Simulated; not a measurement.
# GeFeO3, a composed functional: a self-consistent calculation at fixed positions

Program: an electronic-structure code (development build), plane waves with its own PAW datasets. The cell is a known structure type with other elements put in, at an estimated volume. It was generated, and needn't be a real material.

## Input

Lengths are in Å, energies in eV and positions fractional. Keys for the starting density, mixing and convergence are left out.

```yaml
crystal:
  lattice:
    - [3.47849147, 0.0, 0.0]
    - [0.0, 3.47849147, 0.0]
    - [0.0, 0.0, 4.27670683]
  atoms:
    - { symbol: Ge, position: [0.0, 0.0, 0.0] }
    - { symbol: Fe, position: [0.5, 0.5, 0.5668], spin: 4.0 }
    - { symbol: O, position: [0.5, 0.5, 0.2102] }
    - { symbol: O, position: [0.5, 0.0, 0.6889] }
    - { symbol: O, position: [0.0, 0.5, 0.6889] }
kpoints:
  mp_grid: { grid: [5, 5, 4], shift: [0, 0, 0] }
magnetization:
  spin_polarized: true
scf:
  occupations: { method: fermi_dirac }
hamiltonian:
  pseudopotentials: { kind: paw }
  xc: { exchange: pbe, correlation: pbe, exx: { coeff: 0.099 } }
basis:
  ecutwfc: 420
```

## Result

- Free energy: -10473.6666 eV per cell, -2094.7333 eV per atom (its zero depends on the PAW datasets)
- Energy extrapolated to zero smearing: -10473.6604 eV per cell
- Valence electrons: 48
- k-points at the start of the run: 18
- Spin: collinear
- Total spin moment of the cell: about 2.0 μB

Electrons near each atom are the smooth valence density's integral over a sphere (radii in Å: Ge 1.40, Fe 1.40, O 0.95). The spheres may overlap, only waves up to 11 Å⁻¹ are summed, and the values aren't ionic charges. The spin moments are the program's own, from other spheres that don't overlap.

| Atom | Electrons | Spin moment, μB |
|---|---|---|
| Ge 1 | 12.75 | 0.02 |
| Fe 2 | 18.59 | 1.29 |
| O 3 | 5.86 | 0.27 |
| O 4 | 5.81 | 0.01 |
| O 5 | 5.81 | 0.01 |

Long-wave Fourier components of the smooth valence density, as the integral over the cell of the density times exp(-iG·r), in electrons:

| h k l | d, Å | Re | Im |
|---|---|---|---|
| 0 0 1 | 4.277 | -3.47 | 9.88 |
| 0 1 0 | 3.478 | -6.53 | 0.00 |
| 1 0 0 | 3.478 | -6.53 | 0.00 |
| 0 1 1 | 2.699 | 17.7 | -0.33 |
| 0 1 -1 | 2.699 | 17.7 | 0.33 |
| 1 0 1 | 2.699 | 17.7 | -0.33 |
| 1 0 -1 | 2.699 | 17.7 | 0.33 |
| 1 1 0 | 2.460 | 14.5 | 0.00 |
| 1 -1 0 | 2.460 | 14.5 | 0.00 |
| 0 0 2 | 2.138 | 5.95 | -13.0 |
| 1 1 1 | 2.132 | 2.83 | -5.79 |
| 1 1 -1 | 2.132 | 2.83 | 5.79 |
| 1 -1 1 | 2.132 | 2.83 | -5.79 |
| 1 -1 -1 | 2.132 | 2.83 | 5.79 |

This state isn't known to be the ground state. A hybrid can settle in a wrong state on a partly filled d or f shell, so these values are doubtful.
